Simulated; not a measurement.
# Au2Sn2Tb2, PBE: a self-consistent calculation at fixed positions

Program: an electronic-structure code (development build), plane waves with its own PAW datasets. The cell is a known structure type with other elements put in, then strained and with its atoms displaced. It was generated, and needn't be a real material.

## Input

Lengths are in Å, energies in eV and positions fractional. Keys for the starting density, mixing and convergence are left out.

```yaml
crystal:
  lattice:
    - [-2.284726, 3.364384, 3.864096]
    - [4.707375, 0.050685, 0.033601]
    - [2.364634, 3.703623, -4.127575]
  atoms:
    - { symbol: Au, position: [0.832309, 0.631459, 0.565485] }
    - { symbol: Au, position: [0.441365, 0.628083, 0.089343] }
    - { symbol: Sn, position: [0.31822, 0.973697, 0.302055] }
    - { symbol: Sn, position: [0.716415, 0.995019, 0.717272] }
    - { symbol: Tb, position: [0.352397, 0.358449, 0.727588] }
    - { symbol: Tb, position: [0.843802, 0.384324, 0.064451] }
kpoints:
  mp_grid: { grid: [4, 5, 4], shift: [0.5, 0.5, 0.5] }
magnetization:
  spin_polarized: false
scf:
  occupations: { method: fermi_dirac }
  lower_state_search: "off"
hamiltonian:
  pseudopotentials: { kind: paw }
  xc: pbe
basis:
  ecutwfc: 420
```

## Result

- Free energy: -58227.0758 eV per cell, -9704.5126 eV per atom (its zero depends on the PAW datasets)
- Energy extrapolated to zero smearing: -58226.2834 eV per cell
- Valence electrons: 104
- k-points at the start of the run: 40
- Spin: not polarised

Electrons near each atom are the smooth valence density's integral over a sphere (radii in Å: Au 1.40, Sn 1.40, Tb 1.40). The spheres may overlap, only waves up to 11 Å⁻¹ are summed, and the values aren't ionic charges.

| Atom | Electrons |
|---|---|
| Au 1 | 18.06 |
| Au 2 | 18.04 |
| Sn 3 | 12.41 |
| Sn 4 | 12.66 |
| Tb 5 | 17.10 |
| Tb 6 | 17.02 |

Long-wave Fourier components of the smooth valence density, as its integral over the cell times exp(-iG·r), in electrons:

| h k l | d, Å | Re | Im |
|---|---|---|---|
| 0 0 1 | 5.497 | 5.23 | 7.80 |
| 1 0 0 | 5.110 | -14.8 | 9.36 |
| 0 1 0 | 4.085 | -19.2 | 2.74 |
| 1 -1 -1 | 4.030 | -4.51 | -0.52 |
| 1 0 -1 | 4.004 | 2.67 | -3.00 |
| 0 1 1 | 3.957 | -3.49 | -11.4 |
| 1 -1 0 | 3.874 | 2.91 | -1.92 |
| 1 0 1 | 3.526 | -16.6 | -1.97 |
| 0 1 -1 | 2.861 | -18.1 | -4.54 |
| 1 -1 -2 | 2.855 | -15.9 | -3.25 |
| 1 1 0 | 2.776 | -5.58 | -7.24 |
| 0 0 2 | 2.748 | -3.87 | -26.9 |
| 0 1 2 | 2.731 | -15.3 | 31.7 |
| 2 -1 -1 | 2.713 | -18.2 | -13.1 |

This state isn't known to be the ground state.
